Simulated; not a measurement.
# Hg2Cl8NiCs2, r2SCAN: a self-consistent calculation at fixed positions

Program: an electronic-structure code (development build), plane waves with its own PAW datasets. The cell is a known structure type with other elements put in, at an estimated volume. It was generated, and needn't be a real material.

## Input

Lengths are in Å, energies in eV and positions fractional. Keys for the starting density, mixing and convergence are left out.

```yaml
crystal:
  lattice:
    - [5.83501371, 3.47545333, 0.0]
    - [5.83501371, -3.47545333, 0.0]
    - [3.42207131, 0.0, -9.42252506]
  atoms:
    - { symbol: Hg, position: [0.1336, 0.1336, 0.6018] }
    - { symbol: Hg, position: [0.8664, 0.8664, 0.3982] }
    - { symbol: Cl, position: [0.9191, 0.9191, 0.691] }
    - { symbol: Cl, position: [0.0809, 0.0809, 0.309] }
    - { symbol: Cl, position: [0.8981, 0.3693, 0.865] }
    - { symbol: Cl, position: [0.6307, 0.1019, 0.135] }
    - { symbol: Cl, position: [0.1019, 0.6307, 0.135] }
    - { symbol: Cl, position: [0.3693, 0.8981, 0.865] }
    - { symbol: Ni, position: [0.0, 0.0, 0.0] }
    - { symbol: Cs, position: [0.3732, 0.3732, 0.8335] }
    - { symbol: Cs, position: [0.6268, 0.6268, 0.1665] }
    - { symbol: Cl, position: [0.3472, 0.3472, 0.499] }
    - { symbol: Cl, position: [0.6528, 0.6528, 0.501] }
kpoints:
  mp_grid: { grid: [3, 3, 2], shift: [0.0, 0.0, 0.5] }
magnetization:
  spin_polarized: false
scf:
  occupations: { method: fermi_dirac }
  lower_state_search: "off"
hamiltonian:
  pseudopotentials: { kind: paw }
  xc: r2scan
basis:
  ecutwfc: 500
```

## Result

- Free energy: -53556.9311 eV per cell, -4119.7639 eV per atom (its zero depends on the PAW datasets)
- Energy extrapolated to zero smearing: -53556.9074 eV per cell
- Valence electrons: 132
- k-points at the start of the run: 6
- Spin: not polarised

Electrons near each atom are the smooth valence density's integral over a sphere (radii in Å: Hg 1.40, Cl 1.28, Ni 1.38, Cs 1.40). The spheres may overlap, only waves up to 11 Å⁻¹ are summed, and the values aren't ionic charges.

| Atom | Electrons |
|---|---|
| Hg 1 | 18.50 |
| Hg 2 | 18.50 |
| Cl 3 | 6.20 |
| Cl 4 | 6.20 |
| Cl 5 | 6.21 |
| Cl 6 | 6.21 |
| Cl 7 | 6.21 |
| Cl 8 | 6.21 |
| Ni 9 | 17.31 |
| Cs 10 | 6.70 |
| Cs 11 | 6.70 |
| Cl 12 | 6.21 |
| Cl 13 | 6.21 |

Long-wave Fourier components of the smooth valence density, as its integral over the cell times exp(-iG·r), in electrons:

| h k l | d, Å | Re | Im |
|---|---|---|---|
| 0 0 1 | 9.422 | -5.45 | 0.00 |
| 0 1 0 | 5.871 | 35.4 | 0.00 |
| 1 0 0 | 5.871 | 35.4 | 0.00 |
| 1 1 1 | 5.653 | 36.9 | 0.00 |
| 1 1 0 | 5.484 | 11.9 | 0.00 |
| 0 1 1 | 5.450 | 16.2 | 0.00 |
| 1 0 1 | 5.450 | 16.2 | 0.00 |
| 0 0 2 | 4.711 | 19.6 | 0.00 |
| 0 1 -1 | 4.619 | -19.0 | 0.00 |
| 1 0 -1 | 4.619 | -19.0 | 0.00 |
| 1 1 2 | 4.391 | -5.34 | 0.00 |
| 1 1 -1 | 4.162 | 1.23 | 0.00 |
| 0 1 2 | 4.054 | 1.35 | 0.00 |
| 1 0 2 | 4.054 | 1.35 | 0.00 |

This state isn't known to be the ground state.
